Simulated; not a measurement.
# B2O6LuLiCd2, r2SCAN: a self-consistent calculation at fixed positions

Program: an electronic-structure code (development build), plane waves with its own PAW datasets. The cell is a crystal's, with a point defect. It was generated, and needn't be a real material.

## Input

Lengths are in Å, energies in eV and positions fractional. Keys for the starting density, mixing and convergence are left out.

```yaml
crystal:
  lattice:
    - [2.086372, 4.279939, 2.765197]
    - [6.435352, -0.010888, 0.005472]
    - [-0.039675, 0.112109, -5.487379]
  atoms:
    - { symbol: B, position: [0.198849, 0.730668, 0.925406] }
    - { symbol: B, position: [0.799342, 0.264678, 0.063718] }
    - { symbol: O, position: [0.371144, 0.819021, 0.855442] }
    - { symbol: O, position: [0.624025, 0.184816, 0.139289] }
    - { symbol: O, position: [0.272484, 0.699214, 0.225687] }
    - { symbol: O, position: [0.736398, 0.300236, 0.77483] }
    - { symbol: Lu, position: [0.429578, 0.333391, 0.361784] }
    - { symbol: Li, position: [0.562859, 0.662236, 0.635328] }
    - { symbol: Cd, position: [0.147429, 0.239852, 0.739194] }
    - { symbol: Cd, position: [0.854484, 0.764541, 0.267515] }
    - { symbol: O, position: [0.03276, 0.327643, 0.284059] }
    - { symbol: O, position: [0.965446, 0.67764, 0.718124] }
kpoints:
  mp_grid: { grid: [4, 3, 4], shift: [0.5, 0.5, 0.0] }
magnetization:
  spin_polarized: false
scf:
  occupations: { method: fermi_dirac }
  lower_state_search: "off"
hamiltonian:
  pseudopotentials: { kind: paw }
  xc: r2scan
basis:
  ecutwfc: 500
```

## Result

- Free energy: -35217.3468 eV per cell, -2934.7789 eV per atom (its zero depends on the PAW datasets)
- Energy extrapolated to zero smearing: -35217.3168 eV per cell
- Valence electrons: 110
- k-points at the start of the run: 24
- Spin: not polarised

Electrons near each atom are the smooth valence density's integral over a sphere (radii in Å: B 1.15, O 0.95, Lu 1.40, Li 1.40, Cd 1.40). The spheres may overlap, only waves up to 11 Å⁻¹ are summed, and the values aren't ionic charges.

| Atom | Electrons |
|---|---|
| B 1 | 4.49 |
| B 2 | 4.32 |
| O 3 | 5.77 |
| O 4 | 5.89 |
| O 5 | 5.83 |
| O 6 | 5.91 |
| Lu 7 | 23.49 |
| Li 8 | 3.30 |
| Cd 9 | 18.77 |
| Cd 10 | 18.66 |
| O 11 | 5.88 |
| O 12 | 5.82 |

Long-wave Fourier components of the smooth valence density, as its integral over the cell times exp(-iG·r), in electrons:

| h k l | d, Å | Re | Im |
|---|---|---|---|
| 0 1 0 | 5.813 | -14.1 | -16.8 |
| 0 0 1 | 4.672 | -8.20 | -13.7 |
| 1 0 -1 | 4.605 | -7.96 | -8.28 |
| 1 1 0 | 4.531 | -11.6 | 18.6 |
| 1 0 0 | 4.339 | 2.12 | -8.11 |
| 1 1 -1 | 4.122 | -30.1 | -10.4 |
| 0 1 1 | 4.107 | 18.6 | 15.7 |
| 0 1 -1 | 3.305 | 1.06 | 2.28 |
| 1 -1 -1 | 3.251 | -8.04 | 16.3 |
| 1 2 0 | 3.109 | -4.20 | -8.03 |
| 1 -1 0 | 2.927 | 16.9 | -8.43 |
| 0 2 0 | 2.907 | -55.8 | 14.0 |
| 1 2 -1 | 2.776 | 7.55 | 14.6 |
| 1 1 1 | 2.772 | 38.2 | -10.7 |

This state isn't known to be the ground state.
